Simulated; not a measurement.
# S4Ni6Sb4, PBE: a self-consistent calculation at fixed positions

Program: an electronic-structure code (development build), plane waves with its own PAW datasets. The cell is a known structure type with other elements put in, then strained and with its atoms displaced. It was generated, and needn't be a real material.

## Input

Lengths are in Å, energies in eV and positions fractional. Keys for the starting density, mixing and convergence are left out.

```yaml
crystal:
  lattice:
    - [5.418078, 3.950962, 0.001699]
    - [5.417434, -3.950079, -0.000225]
    - [-0.061965, -3.951912, -5.694316]
  atoms:
    - { symbol: S, position: [0.505251, 0.726127, 0.213206] }
    - { symbol: S, position: [0.06444, 0.665469, 0.837179] }
    - { symbol: S, position: [0.505422, 0.253332, 0.824765] }
    - { symbol: S, position: [0.911158, 0.331614, 0.151108] }
    - { symbol: Ni, position: [0.005719, 0.937188, 0.523476] }
    - { symbol: Ni, position: [0.49355, 0.49486, 0.511273] }
    - { symbol: Sb, position: [0.505182, 0.199315, 0.285386] }
    - { symbol: Sb, position: [0.500121, 0.761919, 0.688047] }
    - { symbol: Ni, position: [0.261706, 0.03255, 0.230787] }
    - { symbol: Ni, position: [0.771117, 0.966017, 0.795396] }
    - { symbol: Sb, position: [0.978078, 0.286542, 0.693598] }
    - { symbol: Sb, position: [0.995868, 0.738479, 0.261149] }
    - { symbol: Ni, position: [0.772009, 0.725914, 0.472632] }
    - { symbol: Ni, position: [0.214895, 0.255642, 0.50547] }
kpoints:
  mp_grid: { grid: [3, 3, 3], shift: [0.5, 0.5, 0.0] }
magnetization:
  spin_polarized: false
scf:
  occupations: { method: methfessel_paxton, width: 0.033 }
  lower_state_search: "off"
hamiltonian:
  pseudopotentials: { kind: paw }
  xc: pbe
total_charge: -1
basis:
  ecutwfc: 420
```

## Result

- Free energy: -64574.0316 eV per cell, -4612.4308 eV per atom (its zero depends on the PAW datasets)
- Energy extrapolated to zero smearing: -64574.0318 eV per cell
- Valence electrons: 193
- k-points at the start of the run: 14
- Spin: not polarised

Electrons near each atom are the smooth valence density's integral over a sphere (radii in Å: S 1.32, Ni 1.38, Sb 1.40). The spheres may overlap, only waves up to 11 Å⁻¹ are summed, and the values aren't ionic charges.

| Atom | Electrons |
|---|---|
| S 1 | 5.60 |
| S 2 | 5.48 |
| S 3 | 5.39 |
| S 4 | 5.26 |
| Ni 5 | 17.83 |
| Ni 6 | 18.04 |
| Sb 7 | 13.21 |
| Sb 8 | 13.18 |
| Ni 9 | 18.02 |
| Ni 10 | 17.82 |
| Sb 11 | 13.15 |
| Sb 12 | 13.18 |
| Ni 13 | 18.36 |
| Ni 14 | 17.82 |

Long-wave Fourier components of the smooth valence density, as its integral over the cell times exp(-iG·r), in electrons:

| h k l | d, Å | Re | Im |
|---|---|---|---|
| 0 0 1 | 5.693 | -63.1 | -0.78 |
| 1 0 -1 | 5.585 | 24.1 | -1.12 |
| 0 1 0 | 5.583 | 23.4 | 6.55 |
| 0 1 1 | 5.554 | 6.34 | -8.20 |
| 1 0 0 | 5.553 | 5.65 | 2.28 |
| 1 1 0 | 5.417 | -13.0 | 3.80 |
| 1 -1 -1 | 3.950 | 1.20 | 0.03 |
| 1 1 -1 | 3.946 | 3.57 | -5.36 |
| 1 1 1 | 3.903 | -1.04 | 14.1 |
| 1 0 -2 | 3.272 | 18.8 | 2.27 |
| 0 1 -1 | 3.271 | 9.39 | -1.55 |
| 0 1 2 | 3.254 | -32.7 | 5.96 |
| 1 0 1 | 3.253 | -24.7 | 7.23 |
| 1 -1 -2 | 3.246 | 41.3 | -1.24 |

This state isn't known to be the ground state.
